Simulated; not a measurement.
# Eu2Hg3H, a composed functional: a self-consistent calculation at fixed positions

Program: an electronic-structure code (development build), plane waves with its own PAW datasets. The cell is a crystal's, with a point defect. It was generated, and needn't be a real material.

## Input

Lengths are in Å, energies in eV and positions fractional. Keys for the starting density, mixing and convergence are left out.

```yaml
crystal:
  lattice:
    - [4.846179, -0.040609, -0.051487]
    - [-2.458258, 3.930134, -0.0021]
    - [-0.076764, -0.047934, 6.925024]
  atoms:
    - { symbol: Eu, position: [0.992773, 0.988081, 0.003234], spin: 7.0 }
    - { symbol: Eu, position: [0.992715, 0.997109, 0.491137], spin: 7.0 }
    - { symbol: Hg, position: [0.344337, 0.679217, 0.243784] }
    - { symbol: Hg, position: [0.336051, 0.669612, 0.747794] }
    - { symbol: H, position: [0.666142, 0.339465, 0.245901] }
    - { symbol: Hg, position: [0.66146, 0.338362, 0.746781] }
kpoints:
  mp_grid: { grid: [5, 5, 3], shift: [0.0, 0.0, 0.5] }
magnetization:
  spin_polarized: true
scf:
  occupations: { method: gaussian, width: 0.1952 }
  lower_state_search: "off"
hamiltonian:
  pseudopotentials: { kind: paw }
  xc:
    exchange: { pbe: { weight: 1.0, kappa: 1.255, mu: 0.221 } }
    correlation: { pbesol: 1.0 }
total_charge: -2
basis:
  ecutwfc: 420
```

## Result

- Free energy: -59090.9020 eV per cell, -9848.4837 eV per atom (its zero depends on the PAW datasets)
- Energy extrapolated to zero smearing: -59090.8666 eV per cell
- Valence electrons: 97
- k-points at the start of the run: 38
- Spin: collinear
- Total spin moment of the cell: about 15.2 μB

Electrons near each atom are the smooth valence density's integral over a sphere (radii in Å: Eu 1.40, Hg 1.40, H 0.66). The spheres may overlap, only waves up to 11 Å⁻¹ are summed, and the values aren't ionic charges. The spin moments are the program's own, from other spheres that don't overlap.

| Atom | Electrons | Spin moment, μB |
|---|---|---|
| Eu 1 | 15.09 | 6.97 |
| Eu 2 | 15.08 | 6.97 |
| Hg 3 | 18.82 | 0.04 |
| Hg 4 | 19.01 | 0.01 |
| H 5 | 0.57 | -0.01 |
| Hg 6 | 19.01 | 0.02 |

Long-wave Fourier components of the smooth valence density, as its integral over the cell times exp(-iG·r), in electrons:

| h k l | d, Å | Re | Im |
|---|---|---|---|
| 0 0 1 | 6.923 | 0.14 | 16.1 |
| 1 -1 0 | 4.151 | 1.73 | 12.1 |
| 1 0 0 | 4.086 | -0.64 | -11.0 |
| 0 1 0 | 3.909 | 1.63 | 14.3 |
| 1 -1 -1 | 3.578 | -12.0 | 6.59 |
| 1 0 -1 | 3.560 | 10.8 | 6.78 |
| 1 -1 1 | 3.543 | 11.9 | -6.72 |
| 1 0 1 | 3.480 | -10.8 | -7.69 |
| 0 0 2 | 3.462 | -20.8 | -1.31 |
| 0 1 -1 | 3.425 | -11.5 | 9.57 |
| 0 1 1 | 3.383 | 11.4 | -7.20 |
| 1 0 -2 | 2.676 | 36.2 | 8.07 |
| 1 -1 -2 | 2.673 | 33.3 | -10.1 |
| 1 -1 2 | 2.644 | 34.1 | -7.19 |

This state isn't known to be the ground state.
